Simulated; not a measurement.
# Sn2Se8Cu4H2, PBE: a self-consistent calculation at fixed positions

Program: an electronic-structure code (development build), plane waves with its own PAW datasets. The cell is a slab in vacuum. It was generated, and needn't be a real material.

## Input

Lengths are in Å, energies in eV and positions fractional. Keys for the starting density, mixing and convergence are left out.

```yaml
crystal:
  lattice:
    - [5.613599, 0.0, 0.0]
    - [2.655973, -10.044211, 0.0]
    - [0.0, 0.0, 15.786556]
  atoms:
    - { symbol: Sn, position: [0.466604, 0.065917, 0.031237] }
    - { symbol: Sn, position: [0.191028, 0.591581, 0.231805] }
    - { symbol: Se, position: [0.302398, 0.913395, 0.05426] }
    - { symbol: Se, position: [0.064104, 0.353286, 0.258207] }
    - { symbol: Se, position: [0.453119, 0.548287, 0.088613] }
    - { symbol: Se, position: [0.243397, 0.992594, 0.296955] }
    - { symbol: Se, position: [0.662729, 0.158192, 0.156142] }
    - { symbol: Se, position: [0.451921, 0.573858, 0.357517] }
    - { symbol: Se, position: [0.051866, 0.265358, 0.006628] }
    - { symbol: Se, position: [0.860146, 0.770817, 0.215278] }
    - { symbol: Cu, position: [0.630945, 0.734017, 0.072796] }
    - { symbol: Cu, position: [0.378629, 0.203265, 0.291253] }
    - { symbol: Cu, position: [0.006525, 0.956981, 0.191391] }
    - { symbol: Cu, position: [0.788223, 0.40899, 0.383805] }
    - { symbol: H, position: [0.825039, 0.331866, 0.137429] }
    - { symbol: H, position: [0.591551, 0.786422, 0.340508] }
kpoints:
  mp_grid: { grid: [4, 2, 1], shift: [0.5, 0.0, 0.0] }
magnetization:
  spin_polarized: false
scf:
  occupations: { method: fermi_dirac }
  lower_state_search: "off"
hamiltonian:
  pseudopotentials: { kind: paw }
  xc: pbe
basis:
  ecutwfc: 420
```

## Result

- Free energy: -82324.6924 eV per cell, -5145.2933 eV per atom (its zero depends on the PAW datasets)
- Energy extrapolated to zero smearing: -82324.5015 eV per cell
- Valence electrons: 234
- k-points at the start of the run: 4
- Spin: not polarised

Electrons near each atom are the smooth valence density's integral over a sphere (radii in Å: Sn 1.40, Se 1.40, Cu 1.40, H 0.66). The spheres may overlap, only waves up to 11 Å⁻¹ are summed, and the values aren't ionic charges.

| Atom | Electrons |
|---|---|
| Sn 1 | 12.65 |
| Sn 2 | 12.39 |
| Se 3 | 15.51 |
| Se 4 | 15.15 |
| Se 5 | 14.85 |
| Se 6 | 14.91 |
| Se 7 | 14.90 |
| Se 8 | 15.05 |
| Se 9 | 14.70 |
| Se 10 | 15.17 |
| Cu 11 | 18.38 |
| Cu 12 | 18.57 |
| Cu 13 | 18.63 |
| Cu 14 | 18.30 |
| H 15 | 0.42 |
| H 16 | 0.41 |

Long-wave Fourier components of the smooth valence density, as its integral over the cell times exp(-iG·r), in electrons:

| h k l | d, Å | Re | Im |
|---|---|---|---|
| 0 0 1 | 15.787 | 60.7 | -160 |
| 0 1 0 | 10.044 | 6.20 | -7.43 |
| 0 1 1 | 8.474 | 30.1 | 10.8 |
| 0 1 -1 | 8.474 | 34.9 | 15.1 |
| 0 0 2 | 7.893 | -34.0 | -27.1 |
| 0 1 2 | 6.206 | 26.7 | -28.0 |
| 0 1 -2 | 6.206 | -32.8 | 36.7 |
| 1 0 0 | 5.427 | -13.2 | -18.1 |
| 1 1 0 | 5.385 | -2.20 | -31.6 |
| 0 0 3 | 5.262 | 38.8 | -9.82 |
| 1 0 1 | 5.132 | -24.5 | -6.73 |
| 1 0 -1 | 5.132 | 2.95 | -5.36 |
| 1 1 1 | 5.097 | -13.5 | -11.0 |
| 1 1 -1 | 5.097 | -11.2 | -4.08 |

This state isn't known to be the ground state.
